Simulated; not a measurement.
# Cl4Re2, r2SCAN: a self-consistent calculation at fixed positions

Program: an electronic-structure code (development build), plane waves with its own PAW datasets. The cell is a slab in vacuum. It was generated, and needn't be a real material.

## Input

Lengths are in Å, energies in eV and positions fractional. Keys for the starting density, mixing and convergence are left out.

```yaml
crystal:
  lattice:
    - [5.888974, 0.0, 0.0]
    - [0.011445, 6.301511, 0.0]
    - [0.0, 0.0, 18.90684529]
  atoms:
    - { symbol: Cl, position: [0.277934, 0.316049, 0.45094494] }
    - { symbol: Cl, position: [0.72183, 0.656225, 0.44957262] }
    - { symbol: Cl, position: [0.754429, 0.159172, 0.5484334] }
    - { symbol: Cl, position: [0.20313, 0.813124, 0.54666745] }
    - { symbol: Re, position: [0.982447, 0.998377, 0.45597315] }
    - { symbol: Re, position: [0.495216, 0.487323, 0.55042738] }
kpoints:
  mp_grid: { grid: [3, 3, 1], shift: [0.0, 0.5, 0.0] }
magnetization:
  spin_polarized: false
scf:
  occupations: { method: fermi_dirac, width: 0.0188 }
  lower_state_search: "off"
hamiltonian:
  pseudopotentials: { kind: paw }
  xc: r2scan
efield:
  axis: 3
  dipole_correction: true
  amplitude: -0.04
basis:
  ecutwfc: 500
```

## Result

- Free energy: -26089.1576 eV per cell, -4348.1929 eV per atom (its zero depends on the PAW datasets)
- Energy extrapolated to zero smearing: -26089.1533 eV per cell
- Valence electrons: 58
- k-points at the start of the run: 5
- Spin: not polarised

Electrons near each atom are the smooth valence density's integral over a sphere (radii in Å: Cl 1.28, Re 1.40). The spheres may overlap, only waves up to 11 Å⁻¹ are summed, and the values aren't ionic charges.

| Atom | Electrons |
|---|---|
| Cl 1 | 6.16 |
| Cl 2 | 6.16 |
| Cl 3 | 6.20 |
| Cl 4 | 6.19 |
| Re 5 | 13.19 |
| Re 6 | 13.14 |

Long-wave Fourier components of the smooth valence density, as its integral over the cell times exp(-iG·r), in electrons:

| h k l | d, Å | Re | Im |
|---|---|---|---|
| 0 0 1 | 18.907 | -54.4 | 0.38 |
| 0 0 2 | 9.453 | 44.6 | -0.63 |
| 0 0 3 | 6.302 | -30.8 | 0.69 |
| 0 1 0 | 6.301 | -0.17 | -0.88 |
| 0 1 1 | 5.978 | 0.15 | -2.97 |
| 0 1 -1 | 5.978 | -0.15 | 4.60 |
| 1 0 0 | 5.889 | -0.26 | 1.23 |
| 1 0 1 | 5.622 | 0.49 | -7.00 |
| 1 0 -1 | 5.622 | -0.31 | 4.73 |
| 0 1 2 | 5.243 | 0.21 | 6.36 |
| 0 1 -2 | 5.243 | 0.73 | -7.65 |
| 1 0 2 | 4.998 | -0.37 | 11.6 |
| 1 0 -2 | 4.998 | 1.09 | -9.87 |
| 0 0 4 | 4.727 | 16.0 | -0.52 |

This state isn't known to be the ground state.
